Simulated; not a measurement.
# Sr2Fe2O4, PBE +U: a self-consistent calculation at fixed positions

Program: an electronic-structure code (development build), plane waves with its own PAW datasets. The cell is a slab in vacuum. It was generated, and needn't be a real material.

## Input

Lengths are in Å, energies in eV and positions fractional. Keys for the starting density, mixing and convergence are left out.

```yaml
crystal:
  lattice:
    - [5.292508, 0.0, 0.0]
    - [-0.011272, -3.993603, 0.0]
    - [0.0, 0.0, 21.11436]
  atoms:
    - { symbol: Sr, position: [0.657447, 0.491199, 0.4066378], spin: 0.0 }
    - { symbol: Sr, position: [0.998288, 0.51269, 0.53030037], spin: 0.0 }
    - { symbol: Fe, position: [0.092962, 0.970336, 0.40256963], spin: 4.0 }
    - { symbol: Fe, position: [0.533769, 0.037816, 0.53651579], spin: 4.0 }
    - { symbol: O, position: [0.807182, 0.974611, 0.46483422], spin: 0.0 }
    - { symbol: O, position: [0.306651, 0.99602, 0.59743038], spin: 0.0 }
    - { symbol: O, position: [0.147462, 0.533022, 0.41969318], spin: 0.0 }
    - { symbol: O, position: [0.575138, 0.53477, 0.52165619], spin: 0.0 }
kpoints:
  mp_grid: { grid: [4, 5, 1], shift: [0.0, 0.5, 0.0] }
magnetization:
  spin_polarized: true
scf:
  occupations: { method: gaussian, width: 0.1232 }
hamiltonian:
  pseudopotentials: { kind: paw }
  xc: pbe
  hubbard:
    projectors: all-electron-ortho-atomic
    sites: [{ species: Fe, l: d, u_eff: 1.01 }]
efield:
  axis: 3
  dipole_correction: true
basis:
  ecutwfc: 420
```

## Result

- Free energy: -18319.1830 eV per cell, -2289.8979 eV per atom (its zero depends on the PAW datasets)
- Energy extrapolated to zero smearing: -18319.1750 eV per cell
- Valence electrons: 76
- k-points at the start of the run: 11
- Spin: collinear
- Total spin moment of the cell: about 6.1 μB

Electrons near each atom are the smooth valence density's integral over a sphere (radii in Å: Sr 1.40, Fe 1.40, O 0.95). The spheres may overlap, only waves up to 11 Å⁻¹ are summed, and the values aren't ionic charges. The spin moments are the program's own, from other spheres that don't overlap.

| Atom | Electrons | Spin moment, μB |
|---|---|---|
| Sr 1 | 8.14 | -0.01 |
| Sr 2 | 8.16 | 0.00 |
| Fe 3 | 15.73 | 2.56 |
| Fe 4 | 15.95 | 2.34 |
| O 5 | 5.68 | 0.06 |
| O 6 | 5.51 | 0.25 |
| O 7 | 5.65 | 0.07 |
| O 8 | 5.66 | 0.02 |

Long-wave Fourier components of the smooth valence density, as its integral over the cell times exp(-iG·r), in electrons:

| h k l | d, Å | Re | Im |
|---|---|---|---|
| 0 0 1 | 21.114 | -68.0 | -8.96 |
| 0 0 2 | 10.557 | 47.3 | 13.1 |
| 0 0 3 | 7.038 | -21.7 | -10.2 |
| 1 0 0 | 5.293 | -0.20 | -0.64 |
| 0 0 4 | 5.279 | -0.47 | 1.15 |
| 1 0 1 | 5.134 | 1.48 | -11.3 |
| 1 0 -1 | 5.134 | 1.64 | 9.20 |
| 1 0 2 | 4.731 | -4.66 | 22.7 |
| 1 0 -2 | 4.731 | -5.36 | -12.1 |
| 1 0 3 | 4.230 | 8.17 | -30.2 |
| 1 0 -3 | 4.230 | 9.78 | 9.45 |
| 0 0 5 | 4.223 | 13.3 | 10.6 |
| 0 1 0 | 3.994 | 13.2 | 2.74 |
| 0 1 1 | 3.924 | -8.95 | -0.88 |

This state isn't known to be the ground state.
